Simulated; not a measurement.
# Br7Ru2Rb3, RPBE: a self-consistent calculation at fixed positions

Program: an electronic-structure code (development build), plane waves with its own PAW datasets. The cell is a known structure type with other elements put in, then strained and with its atoms displaced. It was generated, and needn't be a real material.

## Input

Lengths are in Å, energies in eV and positions fractional. Keys for the starting density, mixing and convergence are left out.

```yaml
crystal:
  lattice:
    - [0.009728, 5.278089, -0.015879]
    - [5.374386, 0.009728, -0.019365]
    - [2.742177, 2.685005, -13.662395]
  atoms:
    - { symbol: Br, position: [0.015337, 0.987005, 0.998784] }
    - { symbol: Ru, position: [0.410611, 0.399512, 0.209289] }
    - { symbol: Ru, position: [0.622683, 0.610087, 0.79133] }
    - { symbol: Br, position: [0.595952, 0.088859, 0.82181] }
    - { symbol: Br, position: [0.087056, 0.583048, 0.81858] }
    - { symbol: Br, position: [0.394267, 0.900785, 0.183688] }
    - { symbol: Br, position: [0.888608, 0.389413, 0.18342] }
    - { symbol: Br, position: [0.321623, 0.314982, 0.385268] }
    - { symbol: Br, position: [0.687908, 0.691953, 0.611165] }
    - { symbol: Rb, position: [0.518387, 0.500165, 0.002586] }
    - { symbol: Rb, position: [0.162043, 0.181128, 0.646119] }
    - { symbol: Rb, position: [0.814634, 0.8443, 0.349511] }
kpoints:
  mp_grid: { grid: [4, 4, 2], shift: [0.0, 0.5, 0.0] }
magnetization:
  spin_polarized: false
scf:
  occupations: { method: fermi_dirac }
  lower_state_search: "off"
hamiltonian:
  pseudopotentials: { kind: paw }
  xc: rpbe
basis:
  ecutwfc: 420
```

## Result

- Free energy: -41126.8766 eV per cell, -3427.2397 eV per atom (its zero depends on the PAW datasets)
- Energy extrapolated to zero smearing: -41126.7018 eV per cell
- Valence electrons: 108
- k-points at the start of the run: 16
- Spin: not polarised

Electrons near each atom are the smooth valence density's integral over a sphere (radii in Å: Br 1.40, Ru 1.40, Rb 1.40). The spheres may overlap, only waves up to 11 Å⁻¹ are summed, and the values aren't ionic charges.

| Atom | Electrons |
|---|---|
| Br 1 | 6.03 |
| Ru 2 | 14.95 |
| Ru 3 | 14.86 |
| Br 4 | 6.06 |
| Br 5 | 6.10 |
| Br 6 | 6.07 |
| Br 7 | 6.13 |
| Br 8 | 6.17 |
| Br 9 | 6.14 |
| Rb 10 | 7.51 |
| Rb 11 | 7.45 |
| Rb 12 | 7.46 |

Long-wave Fourier components of the smooth valence density, as its integral over the cell times exp(-iG·r), in electrons:

| h k l | d, Å | Re | Im |
|---|---|---|---|
| 0 0 1 | 13.644 | 14.1 | -0.49 |
| 0 0 2 | 6.822 | -29.5 | 0.23 |
| 0 1 1 | 5.280 | -20.3 | 0.36 |
| 0 1 0 | 5.266 | -19.5 | 0.21 |
| 1 0 1 | 5.188 | -19.5 | 3.72 |
| 1 0 0 | 5.176 | -20.0 | 3.41 |
| 0 1 2 | 4.642 | 5.02 | 1.10 |
| 0 1 -1 | 4.612 | 5.61 | 0.94 |
| 1 0 2 | 4.577 | 4.39 | -1.88 |
| 1 0 -1 | 4.553 | 5.55 | -2.11 |
| 0 0 3 | 4.548 | -8.26 | 1.21 |
| 0 1 3 | 3.843 | 21.6 | 0.14 |
| 0 1 -2 | 3.816 | 20.9 | -0.69 |
| 1 0 3 | 3.805 | 21.1 | -1.70 |

This state isn't known to be the ground state.
